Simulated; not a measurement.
# Zn6P4, PBEsol: a self-consistent calculation at fixed positions

Program: an electronic-structure code (development build), plane waves with its own PAW datasets. The cell is a known structure type with other elements put in, at an estimated volume. It was generated, and needn't be a real material.

## Input

Lengths are in Å, energies in eV and positions fractional. Keys for the starting density, mixing and convergence are left out.

```yaml
crystal:
  lattice:
    - [5.580941, 0.0, 0.0]
    - [0.0, 5.580941, 0.0]
    - [0.0, 0.0, 5.580941]
  atoms:
    - { symbol: Zn, position: [0.0, 0.5, 0.5] }
    - { symbol: Zn, position: [0.0, 0.5, 0.0] }
    - { symbol: Zn, position: [0.5, 0.0, 0.5] }
    - { symbol: Zn, position: [0.0, 0.0, 0.5] }
    - { symbol: Zn, position: [0.5, 0.0, 0.0] }
    - { symbol: Zn, position: [0.5, 0.5, 0.0] }
    - { symbol: P, position: [0.25, 0.25, 0.25] }
    - { symbol: P, position: [0.25, 0.75, 0.75] }
    - { symbol: P, position: [0.75, 0.75, 0.25] }
    - { symbol: P, position: [0.75, 0.25, 0.75] }
kpoints:
  mp_grid: { grid: [3, 3, 3], shift: [0.5, 0.5, 0.5] }
magnetization:
  spin_polarized: false
scf:
  occupations: { method: fermi_dirac, width: 0.0266 }
  lower_state_search: "off"
hamiltonian:
  pseudopotentials: { kind: paw }
  xc: pbesol
basis:
  ecutwfc: 420
```

## Result

- Free energy: -22645.3990 eV per cell, -2264.5399 eV per atom (its zero depends on the PAW datasets)
- Energy extrapolated to zero smearing: -22645.3988 eV per cell
- Valence electrons: 92
- k-points at the start of the run: 4
- Spin: not polarised

Electrons near each atom are the smooth valence density's integral over a sphere (radii in Å: Zn 1.40, P 1.39). The spheres may overlap, only waves up to 11 Å⁻¹ are summed, and the values aren't ionic charges.

| Atom | Electrons |
|---|---|
| Zn 1 | 11.43 |
| Zn 2 | 11.43 |
| Zn 3 | 11.43 |
| Zn 4 | 11.43 |
| Zn 5 | 11.43 |
| Zn 6 | 11.43 |
| P 7 | 4.69 |
| P 8 | 4.69 |
| P 9 | 4.69 |
| P 10 | 4.69 |

Long-wave Fourier components of the smooth valence density, as its integral over the cell times exp(-iG·r), in electrons:

| h k l | d, Å | Re | Im |
|---|---|---|---|
| 0 1 1 | 3.946 | -18.9 | 0.00 |
| 0 1 -1 | 3.946 | -18.9 | 0.00 |
| 1 0 1 | 3.946 | -18.9 | 0.00 |
| 1 0 -1 | 3.946 | -18.9 | 0.00 |
| 1 1 0 | 3.946 | -18.9 | 0.00 |
| 1 -1 0 | 3.946 | -18.9 | 0.00 |
| 1 1 1 | 3.222 | 0.00 | 8.32 |
| 1 1 -1 | 3.222 | 0.00 | -8.32 |
| 1 -1 1 | 3.222 | 0.00 | -8.32 |
| 1 -1 -1 | 3.222 | 0.00 | 8.32 |
| 0 0 2 | 2.791 | 42.4 | 0.00 |
| 0 2 0 | 2.791 | 42.4 | 0.00 |
| 2 0 0 | 2.791 | 42.4 | 0.00 |
| 1 1 2 | 2.278 | -14.1 | 0.00 |

This state isn't known to be the ground state.
